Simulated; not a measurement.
# B2, a composed functional: a self-consistent calculation at fixed positions

Program: an electronic-structure code (development build), plane waves with its own PAW datasets. The system is an isolated atom, molecule or cluster in a periodic box.

## Input

Lengths are in Å, energies in eV and positions fractional. Keys for the starting density, mixing and convergence are left out.

```yaml
crystal:
  lattice:
    - [10.893237, 0.0, 0.0]
    - [0.0, 10.893237, 0.0]
    - [0.0, 0.0, 10.893237]
  atoms:
    - { symbol: B, position: [0.5, 0.5, 0.421776164], spin: 2.0 }
    - { symbol: B, position: [0.5, 0.5, 0.578223836], spin: 0.0 }
kpoints:
  mp_grid: { grid: [1, 1, 1], shift: [0.0, 0.0, 0.0] }
magnetization:
  spin_polarized: true
scf:
  occupations: { method: gaussian, width: 0.1066 }
hamiltonian:
  pseudopotentials: { kind: paw }
  xc: { exchange: slater, correlation: vwn5 }
basis:
  ecutwfc: 420
```

## Result

- Free energy: -289.0707 eV per cell, -144.5353 eV per atom (its zero depends on the PAW datasets)
- Energy extrapolated to zero smearing: -289.0699 eV per cell
- Valence electrons: 6
- k-points at the start of the run: 1
- Spin: collinear
- Total spin moment of the cell: about 2.0 μB

Electrons near each atom are the smooth valence density's integral over a sphere (radii in Å: B 1.15). The spheres may overlap, only waves up to 11 Å⁻¹ are summed, and the values aren't ionic charges. The spin moments are the program's own, from other spheres that don't overlap.

| Atom | Electrons | Spin moment, μB |
|---|---|---|
| B 1 | 2.22 | 0.37 |
| B 2 | 2.21 | 0.22 |

Long-wave Fourier components of the smooth valence density, as its integral over the cell times exp(-iG·r), in electrons:

| h k l | d, Å | Re | Im |
|---|---|---|---|
| 0 0 1 | 10.893 | -4.95 | 0.00 |
| 0 1 0 | 10.893 | -5.56 | 0.00 |
| 1 0 0 | 10.893 | -5.56 | 0.00 |
| 0 1 1 | 7.703 | 4.59 | -0.01 |
| 0 1 -1 | 7.703 | 4.59 | 0.01 |
| 1 0 1 | 7.703 | 4.59 | -0.01 |
| 1 0 -1 | 7.703 | 4.59 | 0.01 |
| 1 1 0 | 7.703 | 5.16 | 0.00 |
| 1 -1 0 | 7.703 | 5.16 | 0.00 |
| 1 1 1 | 6.289 | -4.26 | 0.01 |
| 1 1 -1 | 6.289 | -4.26 | -0.01 |
| 1 -1 1 | 6.289 | -4.26 | 0.01 |
| 1 -1 -1 | 6.289 | -4.26 | -0.01 |
| 0 0 2 | 5.447 | 2.62 | 0.01 |

This state isn't known to be the ground state.
